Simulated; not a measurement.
# Eu2Mn2Cl6, PBE: a self-consistent calculation at fixed positions

Program: an electronic-structure code (development build), plane waves with its own PAW datasets. The cell is a known structure type with other elements put in, at an estimated volume. It was generated, and needn't be a real material.

## Input

Lengths are in Å, energies in eV and positions fractional. Keys for the starting density, mixing and convergence are left out.

```yaml
crystal:
  lattice:
    - [6.811894, 0.0, 0.0]
    - [-3.405947, 5.89928, 0.0]
    - [-3.405947, 1.966427, 6.417092]
  atoms:
    - { symbol: Eu, position: [0.1449, 0.8551, 0.4347] }
    - { symbol: Eu, position: [0.8551, 0.1449, 0.5653] }
    - { symbol: Mn, position: [0.3407, 0.6593, 0.0221] }
    - { symbol: Mn, position: [0.6593, 0.3407, 0.9779] }
    - { symbol: Cl, position: [0.449, 0.9328, 0.2331] }
    - { symbol: Cl, position: [0.0672, 0.2831, 0.2331] }
    - { symbol: Cl, position: [0.7169, 0.551, 0.2331] }
    - { symbol: Cl, position: [0.551, 0.0672, 0.7669] }
    - { symbol: Cl, position: [0.9328, 0.7169, 0.7669] }
    - { symbol: Cl, position: [0.2831, 0.449, 0.7669] }
kpoints:
  mp_grid: { grid: [3, 3, 3], shift: [0.0, 0.0, 0.5] }
magnetization:
  spin_polarized: false
scf:
  occupations: { method: fermi_dirac, width: 0.0105 }
  lower_state_search: "off"
hamiltonian:
  pseudopotentials: { kind: paw }
  xc: pbe
basis:
  ecutwfc: 420
```

## Result

- Free energy: -31801.4745 eV per cell, -3180.1475 eV per atom (its zero depends on the PAW datasets)
- Energy extrapolated to zero smearing: -31801.4604 eV per cell
- Valence electrons: 106
- k-points at the start of the run: 6
- Spin: not polarised

Electrons near each atom are the smooth valence density's integral over a sphere (radii in Å: Eu 1.40, Mn 1.40, Cl 1.28). The spheres may overlap, only waves up to 11 Å⁻¹ are summed, and the values aren't ionic charges.

| Atom | Electrons |
|---|---|
| Eu 1 | 14.77 |
| Eu 2 | 14.77 |
| Mn 3 | 14.01 |
| Mn 4 | 14.01 |
| Cl 5 | 6.23 |
| Cl 6 | 6.23 |
| Cl 7 | 6.23 |
| Cl 8 | 6.23 |
| Cl 9 | 6.23 |
| Cl 10 | 6.23 |

Long-wave Fourier components of the smooth valence density, as its integral over the cell times exp(-iG·r), in electrons:

| h k l | d, Å | Re | Im |
|---|---|---|---|
| 0 0 1 | 6.417 | 4.30 | 0.00 |
| 0 1 0 | 5.640 | -0.15 | 0.00 |
| 1 0 0 | 5.640 | -0.15 | 0.00 |
| 1 -1 -1 | 5.640 | -0.15 | 0.00 |
| 0 1 1 | 5.030 | -20.5 | 0.00 |
| 1 0 -1 | 5.030 | -20.5 | 0.00 |
| 1 -1 0 | 5.030 | -20.5 | 0.00 |
| 1 0 1 | 3.729 | -33.1 | 0.00 |
| 1 -1 -2 | 3.729 | -33.1 | 0.00 |
| 0 1 -1 | 3.729 | -33.1 | 0.00 |
| 1 1 0 | 3.406 | 32.0 | 0.00 |
| 1 -2 -1 | 3.406 | 32.0 | 0.00 |
| 2 -1 -1 | 3.406 | 32.0 | 0.00 |
| 1 0 -2 | 3.224 | -8.15 | 0.00 |

This state isn't known to be the ground state.
